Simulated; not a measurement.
# K2Cu2P2O2, LDA: a self-consistent calculation at fixed positions

Program: an electronic-structure code (development build), plane waves with its own PAW datasets. The cell is a known structure type with other elements put in, then strained and with its atoms displaced. It was generated, and needn't be a real material.

## Input

Lengths are in Å, energies in eV and positions fractional. Keys for the starting density, mixing and convergence are left out.

```yaml
crystal:
  lattice:
    - [4.079532, -0.020961, -0.082284]
    - [-0.020961, 3.990501, -0.016179]
    - [-0.178582, -0.035113, 8.872604]
  atoms:
    - { symbol: K, position: [0.27583, 0.265238, 0.649808] }
    - { symbol: K, position: [0.76065, 0.710662, 0.347695] }
    - { symbol: Cu, position: [0.769344, 0.21528, 0.002387] }
    - { symbol: Cu, position: [0.270174, 0.762514, 0.001863] }
    - { symbol: P, position: [0.260406, 0.231033, 0.157329] }
    - { symbol: P, position: [0.779905, 0.781083, 0.833223] }
    - { symbol: O, position: [0.662474, 0.267768, 0.508291] }
    - { symbol: O, position: [0.255004, 0.785961, 0.499453] }
kpoints:
  mp_grid: { grid: [5, 5, 2], shift: [0.5, 0.0, 0.0] }
magnetization:
  spin_polarized: true
  magnetic_field: -2.96
scf:
  occupations: { method: fermi_dirac, width: 0.0134 }
hamiltonian:
  pseudopotentials: { kind: paw }
  xc: lda
basis:
  ecutwfc: 420
```

## Result

- Free energy: -18659.7750 eV per cell, -2332.4719 eV per atom (its zero depends on the PAW datasets)
- Energy extrapolated to zero smearing: -18659.7729 eV per cell
- Valence electrons: 78
- k-points at the start of the run: 26
- Spin: collinear
- Total spin moment of the cell: about -2.3 μB

Electrons near each atom are the smooth valence density's integral over a sphere (radii in Å: K 1.40, Cu 1.40, P 1.39, O 0.95). The spheres may overlap, only waves up to 11 Å⁻¹ are summed, and the values aren't ionic charges. The spin moments are the program's own, from other spheres that don't overlap.

| Atom | Electrons | Spin moment, μB |
|---|---|---|
| K 1 | 8.19 | -0.03 |
| K 2 | 8.02 | -0.01 |
| Cu 3 | 18.55 | 0.00 |
| Cu 4 | 18.51 | 0.00 |
| P 5 | 4.28 | -0.01 |
| P 6 | 4.20 | -0.01 |
| O 7 | 5.34 | -1.00 |
| O 8 | 5.31 | -1.05 |

Long-wave Fourier components of the smooth valence density, as its integral over the cell times exp(-iG·r), in electrons:

| h k l | d, Å | Re | Im |
|---|---|---|---|
| 0 0 1 | 8.867 | 19.9 | -0.13 |
| 0 0 2 | 4.434 | 36.7 | -1.65 |
| 1 0 0 | 4.077 | -3.19 | -0.76 |
| 0 1 0 | 3.990 | 4.09 | 0.04 |
| 1 0 -1 | 3.762 | -2.16 | 1.34 |
| 0 1 -1 | 3.650 | -0.02 | -0.36 |
| 1 0 1 | 3.649 | 8.47 | -0.05 |
| 0 1 1 | 3.627 | 11.3 | 1.20 |
| 1 0 -2 | 3.063 | 9.82 | -2.70 |
| 0 1 -2 | 2.978 | 18.0 | 0.64 |
| 0 0 3 | 2.956 | 26.5 | -0.61 |
| 0 1 2 | 2.954 | -7.60 | -0.64 |
| 1 0 2 | 2.942 | -14.2 | 0.69 |
| 1 -1 0 | 2.867 | -22.6 | -0.08 |

This state isn't known to be the ground state.
